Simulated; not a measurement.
# La2Au2Ge2, PBE: a self-consistent calculation at fixed positions

Program: an electronic-structure code (development build), plane waves with its own PAW datasets. The cell is disordered. It was generated, and needn't be a real material.

## Input

Lengths are in Å, energies in eV and positions fractional. Keys for the starting density, mixing and convergence are left out.

```yaml
crystal:
  lattice:
    - [5.345224, 0.090736, 0.412783]
    - [-0.299762, 4.842139, -0.927015]
    - [-0.818046, -0.533334, 5.614904]
  atoms:
    - { symbol: La, position: [0.715756, 0.132398, 0.959246] }
    - { symbol: La, position: [0.20104, 0.29922, 0.652027] }
    - { symbol: Au, position: [0.393038, 0.606828, 0.172793] }
    - { symbol: Au, position: [0.223146, 0.068155, 0.118964] }
    - { symbol: Ge, position: [0.715234, 0.542856, 0.662366] }
    - { symbol: Ge, position: [0.761072, 0.900723, 0.43272] }
kpoints:
  mp_grid: { grid: [4, 4, 4], shift: [0.0, 0.5, 0.5] }
magnetization:
  spin_polarized: false
scf:
  occupations: { method: fermi_dirac }
  lower_state_search: "off"
hamiltonian:
  pseudopotentials: { kind: paw }
  xc: pbe
basis:
  ecutwfc: 420
```

## Result

- Free energy: -47390.4994 eV per cell, -7898.4166 eV per atom (its zero depends on the PAW datasets)
- Energy extrapolated to zero smearing: -47390.4466 eV per cell
- Valence electrons: 88
- k-points at the start of the run: 32
- Spin: not polarised

Electrons near each atom are the smooth valence density's integral over a sphere (radii in Å: La 1.40, Au 1.40, Ge 1.40). The spheres may overlap, only waves up to 11 Å⁻¹ are summed, and the values aren't ionic charges.

| Atom | Electrons |
|---|---|
| La 1 | 8.38 |
| La 2 | 8.33 |
| Au 3 | 17.98 |
| Au 4 | 18.04 |
| Ge 5 | 13.05 |
| Ge 6 | 13.02 |

Long-wave Fourier components of the smooth valence density, as the integral over the cell of the density times exp(-iG·r), in electrons:

| h k l | d, Å | Re | Im |
|---|---|---|---|
| 0 0 1 | 5.470 | 4.97 | -11.7 |
| 1 0 0 | 5.332 | -11.0 | -1.59 |
| 0 1 0 | 4.743 | 2.68 | 1.38 |
| 0 1 -1 | 4.195 | -3.18 | 3.70 |
| 1 0 -1 | 3.998 | 13.9 | -28.5 |
| 1 -1 0 | 3.694 | 22.5 | 6.65 |
| 1 0 1 | 3.661 | -23.2 | -14.5 |
| 1 1 0 | 3.411 | 1.67 | -9.99 |
| 1 -1 1 | 3.302 | 3.94 | -7.58 |
| 1 1 -1 | 3.292 | 10.9 | 2.42 |
| 0 1 1 | 3.179 | 12.6 | -18.5 |
| 1 -1 -1 | 2.866 | -18.0 | 0.15 |
| 0 0 2 | 2.735 | -1.51 | -22.4 |
| 0 1 -2 | 2.711 | 19.2 | -15.3 |

This state isn't known to be the ground state.
